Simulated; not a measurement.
# CeIn3, PBE: a self-consistent calculation at fixed positions

Program: an electronic-structure code (development build), plane waves with its own PAW datasets. The cell is disordered. It was generated, and needn't be a real material.

## Input

Lengths are in Å, energies in eV and positions fractional. Keys for the starting density, mixing and convergence are left out.

```yaml
crystal:
  lattice:
    - [5.451012, 0.323217, 0.453325]
    - [-0.619829, 5.104891, 0.028914]
    - [-0.463232, -0.925491, 4.091913]
  atoms:
    - { symbol: Ce, position: [0.367, 0.636799, 0.066441] }
    - { symbol: In, position: [0.891814, 0.226646, 0.002008] }
    - { symbol: In, position: [0.541675, 0.205689, 0.478892] }
    - { symbol: In, position: [0.858278, 0.682925, 0.660575] }
kpoints:
  mp_grid: { grid: [4, 4, 4], shift: [0.0, 0.0, 0.0] }
magnetization:
  spin_polarized: false
scf:
  occupations: { method: fermi_dirac }
  lower_state_search: "off"
hamiltonian:
  pseudopotentials: { kind: paw }
  xc: pbe
basis:
  ecutwfc: 420
```

## Result

- Free energy: -23369.1318 eV per cell, -5842.2829 eV per atom (its zero depends on the PAW datasets)
- Energy extrapolated to zero smearing: -23368.9880 eV per cell
- Valence electrons: 51
- k-points at the start of the run: 36
- Spin: not polarised

Electrons near each atom are the smooth valence density's integral over a sphere (radii in Å: Ce 1.40, In 1.40). The spheres may overlap, only waves up to 11 Å⁻¹ are summed, and the values aren't ionic charges.

| Atom | Electrons |
|---|---|
| Ce 1 | 9.31 |
| In 2 | 11.51 |
| In 3 | 11.59 |
| In 4 | 11.52 |

Long-wave Fourier components of the smooth valence density, as its integral over the cell times exp(-iG·r), in electrons:

| h k l | d, Å | Re | Im |
|---|---|---|---|
| 1 0 0 | 5.461 | -1.05 | 11.5 |
| 0 1 0 | 5.027 | -5.23 | -4.66 |
| 0 0 1 | 4.130 | 1.30 | 3.88 |
| 1 -1 0 | 3.836 | -5.89 | -1.73 |
| 1 1 0 | 3.575 | 3.63 | 4.90 |
| 0 1 -1 | 3.564 | 3.43 | 1.32 |
| 1 0 -1 | 3.385 | 15.1 | -10.9 |
| 1 0 1 | 3.210 | 1.70 | 2.86 |
| 1 -1 1 | 2.988 | 4.42 | 24.2 |
| 1 1 -1 | 2.981 | 14.3 | -5.64 |
| 0 1 1 | 2.915 | -7.32 | -2.61 |
| 2 0 0 | 2.730 | 5.72 | 13.7 |
| 1 -1 -1 | 2.662 | -7.95 | 14.7 |
| 0 2 0 | 2.514 | -16.0 | -13.1 |

This state isn't known to be the ground state.
